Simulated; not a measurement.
# Sr2H2I2, r2SCANh: a self-consistent calculation at fixed positions

Program: an electronic-structure code (development build), plane waves with its own PAW datasets. The cell is strained, with displaced atoms. It was generated, and needn't be a real material.

## Input

Lengths are in Å, energies in eV and positions fractional. Keys for the starting density, mixing and convergence are left out.

```yaml
crystal:
  lattice:
    - [4.545503, 0.095677, -0.164838]
    - [0.095677, 4.245517, 0.061928]
    - [-0.318664, 0.119718, 8.55296]
  atoms:
    - { symbol: Sr, position: [0.038161, 0.464014, 0.19513] }
    - { symbol: Sr, position: [0.491497, 0.029419, 0.804969] }
    - { symbol: H, position: [0.036614, 0.04254, 0.992477] }
    - { symbol: H, position: [0.508529, 0.468244, 0.000336] }
    - { symbol: I, position: [0.03713, 0.540352, 0.70273] }
    - { symbol: I, position: [0.49189, 0.001603, 0.297233] }
kpoints:
  mp_grid: { grid: [3, 3, 1], shift: [0, 0, 0] }
magnetization:
  spin_polarized: false
scf:
  occupations: { method: methfessel_paxton, width: 0.1569 }
hamiltonian:
  pseudopotentials: { kind: paw }
  xc: r2scanh
basis:
  ecutwfc: 500
```

## Result

The hybrid ran on the mesh above. Its free energy and density were then corrected to a 4×4×2 mesh, by adding the change that an r2SCAN run showed between the two meshes.

- Free energy: -22204.7473 eV per cell, -3700.7912 eV per atom (its zero depends on the PAW datasets)
- Valence electrons: 56
- k-points at the start of the run: 5
- Spin: not polarised

Electrons near each atom are the smooth valence density's integral over a sphere (radii in Å: Sr 1.40, H 0.66, I 1.40). The spheres may overlap, only waves up to 11 Å⁻¹ are summed, and the values aren't ionic charges.

| Atom | Electrons |
|---|---|
| Sr 1 | 8.01 |
| Sr 2 | 8.00 |
| H 3 | 0.62 |
| H 4 | 0.62 |
| I 5 | 15.23 |
| I 6 | 15.24 |

Long-wave Fourier components of the smooth valence density, as its integral over the cell times exp(-iG·r), in electrons:

| h k l | d, Å | Re | Im |
|---|---|---|---|
| 0 0 1 | 8.533 | -1.19 | 0.06 |
| 1 0 0 | 4.533 | -0.55 | -5.91 |
| 0 0 2 | 4.266 | -29.2 | 0.09 |
| 0 1 0 | 4.241 | 0.45 | 0.05 |
| 1 0 -1 | 4.132 | -1.12 | -12.2 |
| 1 0 1 | 3.885 | 1.11 | 12.5 |
| 0 1 1 | 3.846 | -3.38 | -14.2 |
| 0 1 -1 | 3.752 | 3.12 | 9.86 |
| 1 0 -2 | 3.229 | 1.99 | 21.8 |
| 1 1 0 | 3.169 | -28.1 | 4.95 |
| 0 1 2 | 3.055 | 1.09 | 16.4 |
| 1 -1 0 | 3.029 | -27.4 | -0.03 |
| 1 1 -1 | 2.999 | 9.45 | -2.52 |
| 1 0 2 | 2.997 | -1.25 | -13.6 |

This state isn't known to be the ground state.
